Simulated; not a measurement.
# S2F2Yb2, r2SCANh: a self-consistent calculation at fixed positions

Program: an electronic-structure code (development build), plane waves with its own PAW datasets. The cell is a known structure type with other elements put in, at an estimated volume. It was generated, and needn't be a real material.

## Input

Lengths are in Å, energies in eV and positions fractional. Keys for the starting density, mixing and convergence are left out.

```yaml
crystal:
  lattice:
    - [3.693184, 0.0, 0.0]
    - [0.0, 3.693184, 0.0]
    - [0.0, 0.0, 6.608618]
  atoms:
    - { symbol: S, position: [0.25, 0.25, 0.645], spin: 0.0 }
    - { symbol: S, position: [0.75, 0.75, 0.355], spin: 0.0 }
    - { symbol: F, position: [0.75, 0.25, 0.0], spin: 0.0 }
    - { symbol: F, position: [0.25, 0.75, 0.0], spin: 0.0 }
    - { symbol: Yb, position: [0.25, 0.25, 0.2295], spin: 1.0 }
    - { symbol: Yb, position: [0.75, 0.75, 0.7705], spin: 1.0 }
kpoints:
  mp_grid: { grid: [3, 3, 2], shift: [0, 0, 0] }
magnetization:
  spin_polarized: true
scf:
  occupations: { method: fermi_dirac }
hamiltonian:
  pseudopotentials: { kind: paw }
  xc: r2scanh
basis:
  ecutwfc: 500
```

## Result

The hybrid ran on the mesh above. Its free energy and density were then corrected to a 5×5×3 mesh, by adding the change that an r2SCAN run showed between the two meshes.

- Free energy: -31050.1760 eV per cell, -5175.0293 eV per atom (its zero depends on the PAW datasets)
- Valence electrons: 74
- Spin: collinear
- Total spin moment of the cell: about 2.2 μB

Electrons near each atom are the smooth valence density's integral over a sphere (radii in Å: S 1.32, F 0.96, Yb 1.40). The spheres may overlap, only waves up to 11 Å⁻¹ are summed, and the values aren't ionic charges. The spin moments are the program's own, from other spheres that don't overlap.

| Atom | Electrons | Spin moment, μB |
|---|---|---|
| S 1 | 5.56 | 0.06 |
| S 2 | 5.56 | 0.06 |
| F 3 | 6.80 | 0.00 |
| F 4 | 6.80 | 0.00 |
| Yb 5 | 21.86 | 0.92 |
| Yb 6 | 21.86 | 0.92 |

Long-wave Fourier components of the smooth valence density, as the integral over the cell of the density times exp(-iG·r), in electrons:

| h k l | d, Å | Re | Im |
|---|---|---|---|
| 0 0 1 | 6.609 | 12.5 | 0.00 |
| 0 0 2 | 3.304 | -23.3 | 0.00 |
| 0 1 1 | 3.224 | -28.7 | 0.00 |
| 0 1 -1 | 3.224 | 28.7 | 0.01 |
| 1 0 1 | 3.224 | -28.7 | 0.00 |
| 1 0 -1 | 3.224 | 28.7 | -0.01 |
| 1 1 0 | 2.611 | -23.6 | 0.00 |
| 1 -1 0 | 2.611 | 23.6 | -0.01 |
| 0 1 2 | 2.462 | -10.6 | 0.00 |
| 0 1 -2 | 2.462 | 10.6 | 0.00 |
| 1 0 2 | 2.462 | -10.6 | 0.00 |
| 1 0 -2 | 2.462 | 10.6 | 0.00 |
| 1 1 1 | 2.429 | 8.11 | 0.00 |
| 1 1 -1 | 2.429 | 8.09 | 0.00 |

This state isn't known to be the ground state. The atoms' spin moments are those before the correction to the finer mesh.
